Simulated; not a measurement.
# LaKO2, a composed functional: a self-consistent calculation at fixed positions

Program: an electronic-structure code (development build), plane waves with its own PAW datasets. The cell is a known structure type with other elements put in, at an estimated volume. It was generated, and needn't be a real material.

## Input

Lengths are in Å, energies in eV and positions fractional. Keys for the starting density, mixing and convergence are left out.

```yaml
crystal:
  lattice:
    - [3.678981, 0.0, 0.0]
    - [-1.83949, 3.186092, 0.0]
    - [0.0, -2.124058, 6.441581]
  atoms:
    - { symbol: La, position: [0.5, 0.0, 0.5] }
    - { symbol: K, position: [0.0, 0.0, 0.0] }
    - { symbol: O, position: [0.22, 0.44, 0.66] }
    - { symbol: O, position: [0.78, 0.56, 0.34] }
kpoints:
  mp_grid: { grid: [6, 6, 3], shift: [0.0, 0.0, 0.5] }
magnetization:
  spin_polarized: false
scf:
  occupations: { method: fermi_dirac }
  lower_state_search: "off"
hamiltonian:
  pseudopotentials: { kind: paw }
  xc: { exchange: pbe, correlation: lyp }
basis:
  ecutwfc: 420
```

## Result

- Free energy: -8925.4899 eV per cell, -2231.3725 eV per atom (its zero depends on the PAW datasets)
- Energy extrapolated to zero smearing: -8925.4899 eV per cell
- Valence electrons: 32
- k-points at the start of the run: 34
- Spin: not polarised

Electrons near each atom are the smooth valence density's integral over a sphere (radii in Å: La 1.40, K 1.40, O 0.95). The spheres may overlap, only waves up to 11 Å⁻¹ are summed, and the values aren't ionic charges.

| Atom | Electrons |
|---|---|
| La 1 | 8.45 |
| K 2 | 7.84 |
| O 3 | 5.68 |
| O 4 | 5.68 |

Long-wave Fourier components of the smooth valence density, as its integral over the cell times exp(-iG·r), in electrons:

| h k l | d, Å | Re | Im |
|---|---|---|---|
| 0 0 1 | 6.442 | -7.22 | 0.00 |
| 0 0 2 | 3.221 | 5.74 | 0.00 |
| 0 1 -1 | 3.144 | 2.64 | 0.00 |
| 1 0 0 | 3.144 | 2.64 | 0.00 |
| 1 -1 0 | 3.144 | 2.64 | 0.00 |
| 0 1 0 | 3.026 | 0.62 | 0.00 |
| 1 0 -1 | 3.026 | 0.62 | 0.00 |
| 1 -1 1 | 3.026 | 0.62 | 0.00 |
| 0 1 -2 | 2.660 | 14.0 | 0.00 |
| 1 0 1 | 2.660 | 14.0 | 0.00 |
| 1 -1 -1 | 2.660 | 14.0 | 0.00 |
| 0 1 1 | 2.458 | 7.56 | 0.00 |
| 1 0 -2 | 2.458 | 7.56 | 0.00 |
| 1 -1 2 | 2.458 | 7.56 | 0.00 |

This state isn't known to be the ground state.
